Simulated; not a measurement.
# Yb2Au2, PBE: a self-consistent calculation at fixed positions

Program: an electronic-structure code (development build), plane waves with its own PAW datasets. The cell matches entry 1510320 of the Crystallography Open Database, at 1.005 times its volume per atom.

## Input

Lengths are in Å, energies in eV and positions fractional. Keys for the starting density, mixing and convergence are left out.

```yaml
crystal:
  lattice:
    - [3.58972212, 0.0, 3.58972212]
    - [0.0, 3.58972212, 0.0]
    - [3.58972212, 0.0, -3.58972212]
  atoms:
    - { symbol: Yb, position: [0.0, 0.5, 0.5] }
    - { symbol: Yb, position: [0.5, 0.5, 0.0] }
    - { symbol: Au, position: [0.0, 0.0, 0.0] }
    - { symbol: Au, position: [0.5, 0.0, 0.5] }
kpoints:
  mp_grid: { grid: [4, 5, 4], shift: [0.5, 0.5, 0.5] }
magnetization:
  spin_polarized: true
scf:
  occupations: { method: cold, width: 0.0124 }
hamiltonian:
  pseudopotentials: { kind: paw }
  xc: pbe
basis:
  ecutwfc: 420
```

## Result

- Free energy: -53892.0210 eV per cell, -13473.0052 eV per atom (its zero depends on the PAW datasets)
- Energy extrapolated to zero smearing: -53892.0208 eV per cell
- Valence electrons: 86
- k-points at the start of the run: 9
- Spin: collinear, with every site's spin moment under 0.01 μB

Electrons near each atom are the smooth valence density's integral over a sphere (radii in Å: Yb 1.40, Au 1.40). The spheres may overlap, only waves up to 11 Å⁻¹ are summed, and the values aren't ionic charges.

| Atom | Electrons |
|---|---|
| Yb 1 | 22.05 |
| Yb 2 | 22.05 |
| Au 3 | 17.86 |
| Au 4 | 17.86 |

Long-wave Fourier components of the smooth valence density, as its integral over the cell times exp(-iG·r), in electrons:

| h k l | d, Å | Re | Im |
|---|---|---|---|
| 0 1 0 | 3.590 | -9.17 | 0.00 |
| 1 0 1 | 3.590 | -9.18 | 0.00 |
| 1 0 -1 | 3.590 | -9.18 | 0.00 |
| 0 0 2 | 2.538 | 49.1 | 0.00 |
| 1 1 1 | 2.538 | 49.1 | 0.00 |
| 1 1 -1 | 2.538 | 49.1 | 0.00 |
| 1 -1 1 | 2.538 | 49.1 | 0.00 |
| 1 -1 -1 | 2.538 | 49.1 | 0.00 |
| 2 0 0 | 2.538 | 49.1 | 0.00 |
| 0 1 2 | 2.072 | -10.1 | 0.00 |
| 0 1 -2 | 2.072 | -10.1 | 0.00 |
| 2 1 0 | 2.072 | -10.1 | 0.00 |
| 2 -1 0 | 2.072 | -10.1 | 0.00 |
| 0 2 0 | 1.795 | 32.5 | 0.00 |

This state isn't known to be the ground state.
